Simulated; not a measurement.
# RbZn4As3, PBE: a self-consistent calculation at fixed positions

Program: an electronic-structure code (development build), plane waves with its own PAW datasets. The cell is strained, with displaced atoms. It was generated, and needn't be a real material.

## Input

Lengths are in Å, energies in eV and positions fractional. Keys for the starting density, mixing and convergence are left out.

```yaml
crystal:
  lattice:
    - [4.188652, -0.013867, 0.00416]
    - [-0.013867, 4.200806, 0.006976]
    - [0.010327, 0.017317, 10.317189]
  atoms:
    - { symbol: Rb, position: [0.00901, 0.998876, 0.484785] }
    - { symbol: Zn, position: [0.004506, 0.487427, 0.166186] }
    - { symbol: Zn, position: [0.49109, 0.959165, 0.167094] }
    - { symbol: Zn, position: [0.000179, 0.505443, 0.838888] }
    - { symbol: Zn, position: [0.409955, 0.024867, 0.840743] }
    - { symbol: As, position: [0.537799, 0.513569, 0.294402] }
    - { symbol: As, position: [0.527878, 0.467271, 0.709074] }
    - { symbol: As, position: [0.911608, 0.946424, 0.9785] }
kpoints:
  mp_grid: { grid: [4, 4, 2], shift: [0.0, 0.0, 0.5] }
magnetization:
  spin_polarized: false
scf:
  occupations: { method: fermi_dirac }
  lower_state_search: "off"
hamiltonian:
  pseudopotentials: { kind: paw }
  xc: pbe
basis:
  ecutwfc: 420
```

## Result

- Free energy: -31113.2753 eV per cell, -3889.1594 eV per atom (its zero depends on the PAW datasets)
- Energy extrapolated to zero smearing: -31113.2673 eV per cell
- Valence electrons: 102
- k-points at the start of the run: 16
- Spin: not polarised

Electrons near each atom are the smooth valence density's integral over a sphere (radii in Å: Rb 1.40, Zn 1.40, As 1.40). The spheres may overlap, only waves up to 11 Å⁻¹ are summed, and the values aren't ionic charges.

| Atom | Electrons |
|---|---|
| Rb 1 | 7.46 |
| Zn 2 | 11.24 |
| Zn 3 | 11.28 |
| Zn 4 | 11.43 |
| Zn 5 | 11.38 |
| As 6 | 14.24 |
| As 7 | 14.17 |
| As 8 | 14.19 |

Long-wave Fourier components of the smooth valence density, as its integral over the cell times exp(-iG·r), in electrons:

| h k l | d, Å | Re | Im |
|---|---|---|---|
| 0 0 1 | 10.317 | 22.3 | 0.80 |
| 0 0 2 | 5.159 | -22.6 | 5.96 |
| 0 1 0 | 4.201 | -7.21 | 3.10 |
| 1 0 0 | 4.189 | -6.19 | 4.90 |
| 0 1 1 | 3.895 | 16.7 | 5.48 |
| 0 1 -1 | 3.886 | 6.28 | 3.19 |
| 1 0 1 | 3.884 | 14.7 | 3.89 |
| 1 0 -1 | 3.878 | 7.85 | 0.09 |
| 0 0 3 | 3.439 | -14.7 | 4.63 |
| 0 1 2 | 3.263 | 32.3 | 7.50 |
| 1 0 2 | 3.255 | 32.1 | 7.78 |
| 0 1 -2 | 3.252 | 32.6 | 0.87 |
| 1 0 -2 | 3.248 | 28.5 | -0.33 |
| 1 -1 0 | 2.976 | 2.04 | -6.62 |

This state isn't known to be the ground state.
